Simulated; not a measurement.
# OF2, PBE: a self-consistent calculation at fixed positions

Program: an electronic-structure code (development build), plane waves with its own PAW datasets. The system is an isolated atom, molecule or cluster in a periodic box.

## Input

Lengths are in Å, energies in eV and positions fractional. Keys for the starting density, mixing and convergence are left out.

```yaml
crystal:
  lattice:
    - [9.627502, 0.0, 0.0]
    - [0.0, 10.794661, 0.0]
    - [0.0, 0.0, 10.080841]
  atoms:
    - { symbol: O, position: [0.495952622, 0.523565281, 0.55244942] }
    - { symbol: F, position: [0.468624792, 0.417955315, 0.535996325] }
    - { symbol: F, position: [0.531375208, 0.582044685, 0.44755058] }
kpoints:
  mp_grid: { grid: [1, 1, 1], shift: [0.0, 0.0, 0.0] }
magnetization:
  spin_polarized: false
scf:
  occupations: { method: gaussian, width: 0.0759 }
  lower_state_search: "off"
hamiltonian:
  pseudopotentials: { kind: paw }
  xc: pbe
basis:
  ecutwfc: 420
```

## Result

- Free energy: -2174.1461 eV per cell, -724.7154 eV per atom (its zero depends on the PAW datasets)
- Energy extrapolated to zero smearing: -2174.1461 eV per cell
- Valence electrons: 20
- k-points at the start of the run: 1
- Spin: not polarised

Electrons near each atom are the smooth valence density's integral over a sphere (radii in Å: O 0.95, F 0.96). The spheres may overlap, only waves up to 11 Å⁻¹ are summed, and the values aren't ionic charges.

| Atom | Electrons |
|---|---|
| O 1 | 6.61 |
| F 2 | 7.20 |
| F 3 | 6.95 |

Long-wave Fourier components of the smooth valence density, as its integral over the cell times exp(-iG·r), in electrons:

| h k l | d, Å | Re | Im |
|---|---|---|---|
| 0 1 0 | 10.795 | -17.6 | 0.90 |
| 0 0 1 | 10.081 | -18.6 | 1.19 |
| 1 0 0 | 9.627 | -19.1 | -0.13 |
| 0 1 1 | 7.368 | 17.9 | -1.95 |
| 0 1 -1 | 7.368 | 14.9 | 0.50 |
| 1 1 0 | 7.185 | 15.6 | -0.74 |
| 1 -1 0 | 7.185 | 18.1 | 0.99 |
| 1 0 1 | 6.962 | 18.5 | -1.00 |
| 1 0 -1 | 6.962 | 17.0 | 1.32 |
| 1 1 1 | 5.851 | -16.6 | 1.81 |
| 1 1 -1 | 5.851 | -12.4 | -0.71 |
| 1 -1 1 | 5.851 | -16.0 | 0.27 |
| 1 -1 -1 | 5.851 | -17.6 | -1.97 |
| 0 2 0 | 5.397 | 11.6 | -1.63 |

This state isn't known to be the ground state.
